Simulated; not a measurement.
# As2Cu4, r2SCAN +U with spin-orbit coupling: a self-consistent calculation at fixed positions

Program: an electronic-structure code (development build), plane waves with its own PAW datasets. The cell is strained, with displaced atoms. It was generated, and needn't be a real material.

## Input

Lengths are in Å, energies in eV and positions fractional. Keys for the starting density, mixing and convergence are left out.

```yaml
crystal:
  lattice:
    - [3.860075, -0.132806, 0.037599]
    - [-0.132806, 3.751386, 0.04953]
    - [0.058979, 0.077695, 5.788551]
  atoms:
    - { symbol: As, position: [0.988427, 0.441836, 0.748146] }
    - { symbol: As, position: [0.478798, 0.001462, 0.291137] }
    - { symbol: Cu, position: [0.952211, 0.972941, 0.988828], spin: 1, spin_axis: [0.01019, 0.01342, 0.99986] }
    - { symbol: Cu, position: [0.513406, 0.449058, 0.999558], spin: 1, spin_axis: [0.01019, 0.01342, 0.99986] }
    - { symbol: Cu, position: [0.993071, 0.45296, 0.331206], spin: 1, spin_axis: [0.01019, 0.01342, 0.99986] }
    - { symbol: Cu, position: [0.531326, 0.031944, 0.738687], spin: 1, spin_axis: [0.01019, 0.01342, 0.99986] }
kpoints:
  mp_grid: { grid: [5, 5, 3], shift: [0.0, 0.5, 0.0] }
magnetization:
  noncollinear: true
  spin_orbit: true
scf:
  occupations: { method: fermi_dirac }
hamiltonian:
  pseudopotentials: { kind: paw_fr }
  xc: r2scan
  hubbard:
    projectors: all-electron-ortho-atomic
    sites: [{ species: Cu, l: d, u_eff: 3.52 }]
basis:
  ecutwfc: 500
```

## Result

- Free energy: -36238.5772 eV per cell, -6039.7629 eV per atom (its zero depends on the PAW datasets)
- Energy extrapolated to zero smearing: -36238.5480 eV per cell
- Valence electrons: 106
- k-points at the start of the run: 75
- Spin: spinor wavefunctions, with every site's spin moment under 0.01 μB

Electrons near each atom are the smooth valence density's integral over a sphere (radii in Å: As 1.40, Cu 1.40). The spheres may overlap, only waves up to 11 Å⁻¹ are summed, and the values aren't ionic charges.

| Atom | Electrons |
|---|---|
| As 1 | 14.48 |
| As 2 | 14.18 |
| Cu 3 | 19.14 |
| Cu 4 | 19.13 |
| Cu 5 | 18.56 |
| Cu 6 | 18.96 |

Eigenvalues of the Hubbard occupation matrices (spin and orbital together):

- Cu 3 3d: 0.96 0.96 0.97 0.97 0.98 0.98 0.99 0.99 0.99 0.99
- Cu 4 3d: 0.96 0.96 0.97 0.97 0.98 0.98 0.99 0.99 0.99 0.99
- Cu 5 3d: 0.96 0.96 0.97 0.97 0.99 0.99 0.99 0.99 0.99 0.99
- Cu 6 3d: 0.96 0.96 0.98 0.98 0.99 0.99 0.99 0.99 0.99 0.99

Long-wave Fourier components of the smooth valence density, as its integral over the cell times exp(-iG·r), in electrons:

| h k l | d, Å | Re | Im |
|---|---|---|---|
| 0 0 1 | 5.786 | 21.6 | 3.92 |
| 1 0 0 | 3.852 | -0.28 | 9.26 |
| 0 1 0 | 3.744 | 1.70 | -14.3 |
| 1 0 1 | 3.239 | -9.29 | -0.76 |
| 0 1 1 | 3.183 | 6.60 | 8.51 |
| 1 0 -1 | 3.175 | 0.36 | 11.9 |
| 0 1 -1 | 3.104 | 1.30 | -8.15 |
| 0 0 2 | 2.893 | -11.4 | 17.0 |
| 1 -1 0 | 2.784 | -19.4 | 1.16 |
| 1 1 0 | 2.595 | -17.2 | 5.17 |
| 1 -1 -1 | 2.514 | 35.9 | -3.78 |
| 1 -1 1 | 2.504 | 34.1 | -5.93 |
| 1 1 1 | 2.398 | 26.5 | 11.0 |
| 1 1 -1 | 2.339 | 39.2 | 10.7 |

This state isn't known to be the ground state.
